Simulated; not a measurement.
# Te4SnBiCu2, a composed functional: a self-consistent calculation at fixed positions

Program: an electronic-structure code (development build), plane waves with its own PAW datasets. The cell is a known structure type with other elements put in, then strained and with its atoms displaced. It was generated, and needn't be a real material.

## Input

Lengths are in Å, energies in eV and positions fractional. Keys for the starting density, mixing and convergence are left out.

```yaml
crystal:
  lattice:
    - [-0.166142, 6.264573, 0.076224]
    - [6.520446, -0.166142, -0.079996]
    - [3.255341, 2.974713, -6.051753]
  atoms:
    - { symbol: Te, position: [0.412466, 0.404516, 0.704529] }
    - { symbol: Te, position: [0.615373, 0.140505, 0.271945] }
    - { symbol: Te, position: [0.855663, 0.860762, 0.725127] }
    - { symbol: Te, position: [0.106561, 0.581705, 0.311193] }
    - { symbol: Sn, position: [0.490616, 0.506032, 0.99051] }
    - { symbol: Bi, position: [0.009743, 0.019486, 0.984194] }
    - { symbol: Cu, position: [0.759826, 0.249156, 0.496926] }
    - { symbol: Cu, position: [0.243874, 0.770959, 0.515456] }
kpoints:
  mp_grid: { grid: [3, 3, 3], shift: [0.5, 0.0, 0.5] }
magnetization:
  spin_polarized: false
scf:
  occupations: { method: fermi_dirac }
  lower_state_search: "off"
hamiltonian:
  pseudopotentials: { kind: paw }
  xc: { exchange: r2scan, correlation: pbe }
basis:
  ecutwfc: 500
```

## Result

- Free energy: -59685.7149 eV per cell, -7460.7144 eV per atom (its zero depends on the PAW datasets)
- Energy extrapolated to zero smearing: -59685.6625 eV per cell
- Valence electrons: 131
- k-points at the start of the run: 14
- Spin: not polarised

Electrons near each atom are the smooth valence density's integral over a sphere (radii in Å: Te 1.40, Sn 1.40, Bi 1.40, Cu 1.40). The spheres may overlap, only waves up to 11 Å⁻¹ are summed, and the values aren't ionic charges.

| Atom | Electrons |
|---|---|
| Te 1 | 14.21 |
| Te 2 | 14.20 |
| Te 3 | 14.29 |
| Te 4 | 14.17 |
| Sn 5 | 12.31 |
| Bi 6 | 12.76 |
| Cu 7 | 18.61 |
| Cu 8 | 18.40 |

Long-wave Fourier components of the smooth valence density, as its integral over the cell times exp(-iG·r), in electrons:

| h k l | d, Å | Re | Im |
|---|---|---|---|
| 0 0 1 | 6.047 | -24.1 | 3.64 |
| 0 1 1 | 5.793 | -5.97 | -0.33 |
| 0 1 0 | 5.677 | -2.87 | -2.24 |
| 1 0 0 | 5.612 | -0.42 | 2.68 |
| 1 0 1 | 5.505 | -2.42 | -1.29 |
| 1 -1 0 | 4.633 | -11.5 | -0.26 |
| 1 1 1 | 4.400 | -11.1 | -1.08 |
| 1 -1 -1 | 3.741 | 51.0 | -40.2 |
| 1 -1 1 | 3.618 | 50.6 | 44.7 |
| 1 1 0 | 3.558 | 47.9 | 37.2 |
| 1 1 2 | 3.558 | 48.6 | -43.4 |
| 0 1 2 | 3.466 | 4.57 | -1.36 |
| 1 0 -1 | 3.426 | -1.92 | 2.27 |
| 0 1 -1 | 3.391 | 8.73 | -1.67 |

This state isn't known to be the ground state.
